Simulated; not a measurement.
# V2P2, RPBE with spin-orbit coupling: a self-consistent calculation at fixed positions

Program: an electronic-structure code (development build), plane waves with its own PAW datasets. The cell is a known structure type with other elements put in, at an estimated volume. It was generated, and needn't be a real material.

## Input

Lengths are in Å, energies in eV and positions fractional. Keys for the starting density, mixing and convergence are left out.

```yaml
crystal:
  lattice:
    - [0.0, 2.644055, 2.644055]
    - [5.28811, 0.0, 5.28811]
    - [2.644055, 2.644055, 0.0]
  atoms:
    - { symbol: V, position: [0.0, 0.0, 0.0], spin: 2, spin_axis: [0.0, 0.70711, 0.70711] }
    - { symbol: V, position: [0.0, 0.5, 0.0], spin: 2, spin_axis: [0.0, 0.70711, 0.70711] }
    - { symbol: P, position: [0.25, 0.125, 0.25] }
    - { symbol: P, position: [0.25, 0.625, 0.25] }
kpoints:
  mp_grid: { grid: [6, 3, 6], shift: [0.0, 0.5, 0.0] }
magnetization:
  noncollinear: true
  spin_orbit: true
scf:
  occupations: { method: fermi_dirac }
hamiltonian:
  pseudopotentials: { kind: paw_fr }
  xc: rpbe
basis:
  ecutwfc: 420
```

## Result

- Free energy: -7352.0948 eV per cell, -1838.0237 eV per atom (its zero depends on the PAW datasets)
- Energy extrapolated to zero smearing: -7352.0225 eV per cell
- Valence electrons: 36
- k-points at the start of the run: 63
- Spin: spinor wavefunctions
- Total spin moment of the cell: about (0.0, 2.2, 2.2) μB

Electrons near each atom are the smooth valence density's integral over a sphere (radii in Å: V 1.40, P 1.39). The spheres may overlap, only waves up to 11 Å⁻¹ are summed, and the values aren't ionic charges. The spin moments are the program's own, under a smooth weight round each atom that overlaps its neighbours', so an atom can show some of a neighbour's spin and they needn't add up to the total.

| Atom | Electrons | Spin moment (x, y, z), μB |
|---|---|---|
| V 1 | 12.42 | 0.00, 0.95, 0.95 |
| V 2 | 12.42 | 0.00, 0.95, 0.95 |
| P 3 | 5.00 | 0.00, 0.02, 0.02 |
| P 4 | 5.00 | 0.00, 0.02, 0.02 |

Long-wave Fourier components of the smooth valence density, as the integral over the cell of the density times exp(-iG·r), in electrons:

| h k l | d, Å | Re | Im |
|---|---|---|---|
| 0 0 1 | 3.053 | 16.8 | -3.84 |
| 0 2 0 | 3.053 | 16.8 | -3.83 |
| 1 0 0 | 3.053 | 16.8 | -3.84 |
| 1 2 1 | 3.053 | 16.8 | 3.84 |
| 0 2 1 | 2.644 | 12.5 | 0.00 |
| 1 0 1 | 2.644 | 12.5 | 0.00 |
| 1 2 0 | 2.644 | 12.5 | 0.00 |
| 0 2 -1 | 1.870 | 10.9 | 0.00 |
| 1 0 -1 | 1.870 | 10.9 | 0.00 |
| 1 2 2 | 1.870 | 10.9 | 0.00 |
| 1 4 1 | 1.870 | 10.9 | 0.00 |
| 1 -2 0 | 1.870 | 10.9 | 0.00 |
| 2 2 1 | 1.870 | 10.9 | 0.00 |
| 0 2 2 | 1.594 | 8.34 | -0.40 |

This state isn't known to be the ground state.
